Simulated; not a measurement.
# CaSnB2O6, PBE: a self-consistent calculation at fixed positions

Program: an electronic-structure code (development build), plane waves with its own PAW datasets. The cell is strained, with displaced atoms. It was generated, and needn't be a real material.

## Input

Lengths are in Å, energies in eV and positions fractional. Keys for the starting density, mixing and convergence are left out.

```yaml
crystal:
  lattice:
    - [2.365837, 4.096736, -0.000826]
    - [-2.473485, 4.158887, 0.035063]
    - [-2.4772, 1.428818, 5.413882]
  atoms:
    - { symbol: Ca, position: [0.033102, 0.977347, 0.996958] }
    - { symbol: Sn, position: [0.528283, 0.981594, 0.499538] }
    - { symbol: B, position: [0.234108, 0.537489, 0.713194] }
    - { symbol: B, position: [0.775014, 0.471461, 0.282064] }
    - { symbol: O, position: [0.494592, 0.174009, 0.732118] }
    - { symbol: O, position: [0.268606, 0.780373, 0.725561] }
    - { symbol: O, position: [0.948565, 0.525938, 0.711101] }
    - { symbol: O, position: [0.473949, 0.797278, 0.269158] }
    - { symbol: O, position: [0.709725, 0.253351, 0.267657] }
    - { symbol: O, position: [0.046251, 0.468868, 0.265522] }
kpoints:
  mp_grid: { grid: [5, 5, 4], shift: [0.0, 0.0, 0.5] }
magnetization:
  spin_polarized: false
scf:
  occupations: { method: fermi_dirac }
  lower_state_search: "off"
hamiltonian:
  pseudopotentials: { kind: paw }
  xc: pbe
basis:
  ecutwfc: 420
```

## Result

- Free energy: -11565.0270 eV per cell, -1156.5027 eV per atom (its zero depends on the PAW datasets)
- Energy extrapolated to zero smearing: -11565.0270 eV per cell
- Valence electrons: 66
- k-points at the start of the run: 50
- Spin: not polarised

Electrons near each atom are the smooth valence density's integral over a sphere (radii in Å: Ca 1.40, Sn 1.40, B 1.15, O 0.95). The spheres may overlap, only waves up to 11 Å⁻¹ are summed, and the values aren't ionic charges.

| Atom | Electrons |
|---|---|
| Ca 1 | 8.60 |
| Sn 2 | 12.88 |
| B 3 | 5.18 |
| B 4 | 5.90 |
| O 5 | 5.83 |
| O 6 | 5.98 |
| O 7 | 5.95 |
| O 8 | 5.85 |
| O 9 | 6.02 |
| O 10 | 5.99 |

Long-wave Fourier components of the smooth valence density, as the integral over the cell of the density times exp(-iG·r), in electrons:

| h k l | d, Å | Re | Im |
|---|---|---|---|
| 0 0 1 | 5.390 | -8.88 | -0.11 |
| 0 1 1 | 4.101 | -4.22 | 1.68 |
| 1 0 0 | 3.991 | -4.76 | -0.68 |
| 1 1 0 | 3.991 | -6.16 | -1.20 |
| 0 1 0 | 3.716 | 7.52 | 2.18 |
| 1 0 -1 | 3.689 | 6.16 | -3.33 |
| 1 1 1 | 3.687 | 8.13 | -2.12 |
| 0 1 2 | 2.944 | 20.6 | 2.88 |
| 1 1 -1 | 2.876 | 20.7 | 0.71 |
| 1 0 1 | 2.876 | 20.2 | -1.95 |
| 0 0 2 | 2.695 | -13.6 | -1.25 |
| 1 0 -2 | 2.556 | 1.50 | 2.00 |
| 1 1 2 | 2.555 | 1.66 | 2.30 |
| 0 1 -1 | 2.547 | 1.54 | -2.13 |

This state isn't known to be the ground state.
